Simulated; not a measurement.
# F4Cs2Ag, PBE: a self-consistent calculation at fixed positions

Program: an electronic-structure code (development build), plane waves with its own PAW datasets. The cell matches entry 1509284 of the Crystallography Open Database, at 1.040 times its volume per atom.

## Input

Lengths are in Å, energies in eV and positions fractional. Keys for the starting density, mixing and convergence are left out.

```yaml
crystal:
  lattice:
    - [-2.32023307, 2.32023307, 7.18811344]
    - [2.32023307, -2.32023307, 7.18811344]
    - [2.32023307, 2.32023307, -7.18811344]
  atoms:
    - { symbol: F, position: [0.15, 0.15, 0.0] }
    - { symbol: F, position: [0.85, 0.85, 0.0] }
    - { symbol: Cs, position: [0.36, 0.36, 0.0] }
    - { symbol: Cs, position: [0.64, 0.64, 0.0] }
    - { symbol: F, position: [0.5, 0.0, 0.5] }
    - { symbol: F, position: [0.0, 0.5, 0.5] }
    - { symbol: Ag, position: [0.0, 0.0, 0.0] }
kpoints:
  mp_grid: { grid: [4, 4, 6], shift: [0.5, 0.5, 0.5] }
magnetization:
  spin_polarized: false
scf:
  occupations: { method: fermi_dirac }
  lower_state_search: "off"
hamiltonian:
  pseudopotentials: { kind: paw }
  xc: pbe
basis:
  ecutwfc: 420
```

## Result

- Free energy: -22169.0887 eV per cell, -3167.0127 eV per atom (its zero depends on the PAW datasets)
- Energy extrapolated to zero smearing: -22169.0391 eV per cell
- Valence electrons: 65
- k-points at the start of the run: 30
- Spin: not polarised

Electrons near each atom are the smooth valence density's integral over a sphere (radii in Å: F 0.96, Cs 1.40, Ag 1.40). The spheres may overlap, only waves up to 11 Å⁻¹ are summed, and the values aren't ionic charges.

| Atom | Electrons |
|---|---|
| F 1 | 6.64 |
| F 2 | 6.64 |
| Cs 3 | 6.69 |
| Cs 4 | 6.69 |
| F 5 | 6.64 |
| F 6 | 6.64 |
| Ag 7 | 17.84 |

Long-wave Fourier components of the smooth valence density, as its integral over the cell times exp(-iG·r), in electrons:

| h k l | d, Å | Re | Im |
|---|---|---|---|
| 1 1 -1 | 7.188 | 24.1 | 0.00 |
| 0 1 0 | 4.416 | 16.2 | 0.00 |
| 0 1 -1 | 4.416 | 16.2 | 0.00 |
| 1 0 0 | 4.416 | 16.2 | 0.00 |
| 1 0 -1 | 4.416 | 16.2 | 0.00 |
| 2 2 -2 | 3.594 | 8.58 | 0.00 |
| 1 2 -2 | 3.334 | 8.72 | 0.00 |
| 1 2 -1 | 3.334 | 8.72 | 0.00 |
| 2 1 -2 | 3.334 | 8.72 | 0.00 |
| 2 1 -1 | 3.334 | 8.72 | 0.00 |
| 0 0 1 | 3.281 | 20.4 | 0.00 |
| 1 -1 0 | 3.281 | 20.4 | 0.00 |
| 0 2 -1 | 2.985 | -3.08 | 0.00 |
| 1 1 0 | 2.985 | -3.08 | 0.00 |

This state isn't known to be the ground state.
